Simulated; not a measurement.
# Cs2FeF6Na, r2SCAN: a self-consistent calculation at fixed positions

Program: an electronic-structure code (development build), plane waves with its own PAW datasets. The cell is a slab in vacuum. It was generated, and needn't be a real material.

## Input

Lengths are in Å, energies in eV and positions fractional. Keys for the starting density, mixing and convergence are left out.

```yaml
crystal:
  lattice:
    - [10.957791, 0.0, 0.0]
    - [-1.826926, 6.005208, 0.0]
    - [0.0, 0.0, 19.13362979]
  atoms:
    - { symbol: Cs, position: [0.855653, 0.466959, 0.54317418] }
    - { symbol: Cs, position: [0.594976, 0.856465, 0.48656571] }
    - { symbol: Fe, position: [0.957488, 0.034863, 0.44424399] }
    - { symbol: F, position: [0.059056, 0.301124, 0.48007373] }
    - { symbol: F, position: [0.357624, 0.458918, 0.54988799] }
    - { symbol: F, position: [0.356356, 0.986944, 0.55575601] }
    - { symbol: F, position: [0.061583, 0.865382, 0.4754403] }
    - { symbol: F, position: [0.862114, 0.982284, 0.53508076] }
    - { symbol: F, position: [0.574049, 0.346164, 0.49717691] }
    - { symbol: Na, position: [0.213283, 0.646003, 0.51530616] }
kpoints:
  mp_grid: { grid: [2, 3, 1], shift: [0.5, 0.0, 0.0] }
magnetization:
  spin_polarized: false
scf:
  occupations: { method: fermi_dirac }
  lower_state_search: "off"
hamiltonian:
  pseudopotentials: { kind: paw }
  xc: r2scan
efield:
  axis: 3
  dipole_correction: true
  amplitude: -0.201
basis:
  ecutwfc: 500
```

## Result

- Free energy: -22203.7209 eV per cell, -2220.3721 eV per atom (its zero depends on the PAW datasets)
- Energy extrapolated to zero smearing: -22203.5767 eV per cell
- Valence electrons: 85
- k-points at the start of the run: 3
- Spin: not polarised

Electrons near each atom are the smooth valence density's integral over a sphere (radii in Å: Cs 1.40, Fe 1.40, F 0.96, Na 1.40). The spheres may overlap, only waves up to 11 Å⁻¹ are summed, and the values aren't ionic charges.

| Atom | Electrons |
|---|---|
| Cs 1 | 6.68 |
| Cs 2 | 6.66 |
| Fe 3 | 15.65 |
| F 4 | 6.71 |
| F 5 | 6.54 |
| F 6 | 6.54 |
| F 7 | 6.69 |
| F 8 | 6.67 |
| F 9 | 6.59 |
| Na 10 | 8.18 |

Long-wave Fourier components of the smooth valence density, as the integral over the cell of the density times exp(-iG·r), in electrons:

| h k l | d, Å | Re | Im |
|---|---|---|---|
| 0 0 1 | 19.134 | -81.6 | 1.30 |
| 1 0 0 | 10.483 | 17.1 | -1.54 |
| 0 0 2 | 9.567 | 72.2 | -2.34 |
| 1 0 1 | 9.194 | -13.5 | -4.99 |
| 1 0 -1 | 9.194 | -19.0 | 8.19 |
| 1 0 2 | 7.067 | 8.82 | 10.5 |
| 1 0 -2 | 7.067 | 18.9 | -14.0 |
| 0 0 3 | 6.378 | -58.3 | 2.92 |
| 1 -1 0 | 6.021 | 9.34 | 9.33 |
| 0 1 0 | 6.005 | 12.2 | -0.64 |
| 1 -1 1 | 5.744 | -5.97 | -14.3 |
| 1 -1 -1 | 5.744 | -11.4 | -3.60 |
| 0 1 1 | 5.730 | -12.0 | -5.16 |
| 0 1 -1 | 5.730 | -10.4 | 6.11 |

This state isn't known to be the ground state. Spin polarisation was switched off, and a magnetic state may lie much lower.
